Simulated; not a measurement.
# Fe, r2SCAN with spin-orbit coupling: a self-consistent calculation at fixed positions

Program: an electronic-structure code (development build), plane waves with its own PAW datasets. The cell is a known structure type with other elements put in, at an estimated volume. It was generated, and needn't be a real material.

## Input

Lengths are in Å, energies in eV and positions fractional. Keys for the starting density, mixing and convergence are left out.

```yaml
crystal:
  lattice:
    - [-1.451683, 1.451683, 1.451683]
    - [1.451683, -1.451683, 1.451683]
    - [1.451683, 1.451683, -1.451683]
  atoms:
    - { symbol: Fe, position: [0.0, 0.0, 0.0], spin: 4, spin_axis: [0.57735, 0.57735, -0.57735] }
kpoints:
  mp_grid: { grid: [9, 9, 9], shift: [0.0, 0.0, 0.0] }
magnetization:
  noncollinear: true
  spin_orbit: true
scf:
  occupations: { method: fermi_dirac }
hamiltonian:
  pseudopotentials: { kind: paw_fr }
  xc: r2scan
basis:
  ecutwfc: 500
```

## Result

- Free energy: -4484.6400 eV per cell, -4484.6400 eV per atom (its zero depends on the PAW datasets)
- Energy extrapolated to zero smearing: -4484.6269 eV per cell
- Valence electrons: 16
- k-points at the start of the run: 85
- Spin: spinor wavefunctions
- Total spin moment of the cell: about (1.5, 1.5, -1.5) μB

Electrons near each atom are the smooth valence density's integral over a sphere (radii in Å: Fe 1.40). The spheres may overlap, only waves up to 11 Å⁻¹ are summed, and the values aren't ionic charges. The spin moments are the program's own, under a smooth weight round each atom that overlaps its neighbours', so an atom can show some of a neighbour's spin and they needn't add up to the total.

| Atom | Electrons | Spin moment (x, y, z), μB |
|---|---|---|
| Fe 1 | 15.75 | 1.52, 1.52, -1.52 |

Long-wave Fourier components of the smooth valence density, as its integral over the cell times exp(-iG·r), in electrons:

| h k l | d, Å | Re | Im |
|---|---|---|---|
| 0 0 1 | 2.053 | 8.57 | 0.00 |
| 0 1 0 | 2.053 | 8.57 | 0.00 |
| 0 1 -1 | 2.053 | 8.57 | 0.00 |
| 1 0 0 | 2.053 | 8.57 | 0.00 |
| 1 0 -1 | 2.053 | 8.57 | 0.00 |
| 1 -1 0 | 2.053 | 8.57 | 0.00 |
| 1 1 -1 | 1.452 | 5.66 | 0.00 |
| 1 -1 1 | 1.452 | 5.66 | 0.00 |
| 1 -1 -1 | 1.452 | 5.66 | 0.00 |
| 0 1 -2 | 1.185 | 3.89 | 0.00 |
| 0 2 -1 | 1.185 | 3.89 | 0.00 |
| 1 0 1 | 1.185 | 3.89 | 0.00 |
| 1 1 0 | 1.185 | 3.89 | 0.00 |
| 1 -2 1 | 1.185 | 3.89 | 0.00 |

This state isn't known to be the ground state.
